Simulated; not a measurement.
# AuB2, r2SCAN: a self-consistent calculation at fixed positions

Program: an electronic-structure code (development build), plane waves with its own PAW datasets. The cell is a known structure type with other elements put in, at an estimated volume. It was generated, and needn't be a real material.

## Input

Lengths are in Å, energies in eV and positions fractional. Keys for the starting density, mixing and convergence are left out.

```yaml
crystal:
  lattice:
    - [3.182445, 0.0, 0.0]
    - [-1.591222, 2.75608, 0.0]
    - [0.0, 0.0, 3.214195]
  atoms:
    - { symbol: Au, position: [0.0, 0.0, 0.0] }
    - { symbol: B, position: [0.33333, 0.66667, 0.5] }
    - { symbol: B, position: [0.66666, 0.33333, 0.5] }
kpoints:
  mp_grid: { grid: [6, 6, 6], shift: [0.0, 0.0, 0.5] }
magnetization:
  spin_polarized: false
scf:
  occupations: { method: fermi_dirac }
  lower_state_search: "off"
hamiltonian:
  pseudopotentials: { kind: paw }
  xc: r2scan
basis:
  ecutwfc: 500
```

## Result

- Free energy: -13473.2892 eV per cell, -4491.0964 eV per atom (its zero depends on the PAW datasets)
- Energy extrapolated to zero smearing: -13473.2728 eV per cell
- Valence electrons: 25
- k-points at the start of the run: 21
- Spin: not polarised

Electrons near each atom are the smooth valence density's integral over a sphere (radii in Å: Au 1.40, B 1.15). The spheres may overlap, only waves up to 11 Å⁻¹ are summed, and the values aren't ionic charges.

| Atom | Electrons |
|---|---|
| Au 1 | 18.20 |
| B 2 | 3.17 |
| B 3 | 3.17 |

Long-wave Fourier components of the smooth valence density, as its integral over the cell times exp(-iG·r), in electrons:

| h k l | d, Å | Re | Im |
|---|---|---|---|
| 0 0 1 | 3.214 | 9.24 | 0.00 |
| 0 1 0 | 2.756 | 9.64 | 0.00 |
| 1 0 0 | 2.756 | 9.64 | 0.00 |
| 1 -1 0 | 2.756 | 9.64 | 0.00 |
| 0 1 1 | 2.092 | 8.26 | 0.00 |
| 0 1 -1 | 2.092 | 8.26 | 0.00 |
| 1 0 1 | 2.092 | 8.26 | 0.00 |
| 1 0 -1 | 2.092 | 8.26 | 0.00 |
| 1 -1 1 | 2.092 | 8.26 | 0.00 |
| 1 -1 -1 | 2.092 | 8.26 | 0.00 |
| 0 0 2 | 1.607 | 5.03 | 0.00 |
| 1 -2 0 | 1.591 | 4.44 | 0.00 |
| 1 1 0 | 1.591 | 4.44 | 0.00 |
| 2 -1 0 | 1.591 | 4.44 | 0.00 |

This state isn't known to be the ground state.
